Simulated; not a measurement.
# Ni2Nd2Ga4, r2SCAN: a self-consistent calculation at fixed positions

Program: an electronic-structure code (development build), plane waves with its own PAW datasets. The cell is a crystal's, with a point defect. It was generated, and needn't be a real material.

## Input

Lengths are in Å, energies in eV and positions fractional. Keys for the starting density, mixing and convergence are left out.

```yaml
crystal:
  lattice:
    - [4.467328, -0.025845, -0.013839]
    - [2.287807, -8.845724, -0.182808]
    - [0.013644, -0.082777, -4.206679]
  atoms:
    - { symbol: Ni, position: [0.409573, 0.186296, 0.477265] }
    - { symbol: Ni, position: [0.601134, 0.816856, 0.533026] }
    - { symbol: Nd, position: [0.005977, 0.997702, 0.537489] }
    - { symbol: Nd, position: [0.138085, 0.726649, 0.006247] }
    - { symbol: Ga, position: [0.827982, 0.256483, 0.992205] }
    - { symbol: Ga, position: [0.260487, 0.431639, 0.486218] }
    - { symbol: Ga, position: [0.713308, 0.586254, 0.502038] }
    - { symbol: Ga, position: [0.486199, 0.009915, 0.996497] }
kpoints:
  mp_grid: { grid: [4, 2, 4], shift: [0.5, 0.5, 0.5] }
magnetization:
  spin_polarized: true
scf:
  occupations: { method: fermi_dirac }
hamiltonian:
  pseudopotentials: { kind: paw }
  xc: r2scan
basis:
  ecutwfc: 500
```

## Result

- Free energy: -41542.9098 eV per cell, -5192.8637 eV per atom (its zero depends on the PAW datasets)
- Energy extrapolated to zero smearing: -41542.8114 eV per cell
- Valence electrons: 116
- k-points at the start of the run: 16
- Spin: collinear
- Total spin moment of the cell: about 7.1 μB

Electrons near each atom are the smooth valence density's integral over a sphere (radii in Å: Ni 1.38, Nd 1.40, Ga 1.40). The spheres may overlap, only waves up to 11 Å⁻¹ are summed, and the values aren't ionic charges. The spin moments are the program's own, from other spheres that don't overlap.

| Atom | Electrons | Spin moment, μB |
|---|---|---|
| Ni 1 | 17.70 | -0.06 |
| Ni 2 | 17.98 | -0.10 |
| Nd 3 | 11.76 | 3.13 |
| Nd 4 | 11.59 | 3.44 |
| Ga 5 | 11.66 | 0.00 |
| Ga 6 | 12.10 | 0.00 |
| Ga 7 | 12.36 | 0.00 |
| Ga 8 | 12.13 | 0.00 |

Long-wave Fourier components of the smooth valence density, as its integral over the cell times exp(-iG·r), in electrons:

| h k l | d, Å | Re | Im |
|---|---|---|---|
| 0 1 0 | 8.827 | 14.7 | 0.62 |
| 0 2 0 | 4.414 | -8.98 | -3.80 |
| 1 1 0 | 4.343 | -19.6 | 2.05 |
| 1 0 0 | 4.319 | -19.2 | 1.68 |
| 0 0 1 | 4.204 | -30.4 | 2.76 |
| 0 1 1 | 3.855 | 2.11 | 0.07 |
| 0 1 -1 | 3.739 | 11.0 | -6.76 |
| 1 2 0 | 3.578 | 4.95 | -4.33 |
| 1 -1 0 | 3.538 | -0.24 | -0.32 |
| 0 2 1 | 3.106 | -7.83 | -1.00 |
| 1 1 1 | 3.044 | 29.5 | 0.34 |
| 1 0 -1 | 3.018 | 22.1 | 1.17 |
| 1 0 1 | 3.007 | 13.8 | 2.72 |
| 1 1 -1 | 2.997 | 21.7 | -1.60 |

This state isn't known to be the ground state. An open f shell has many self-consistent states, and a run often ends in a higher one.
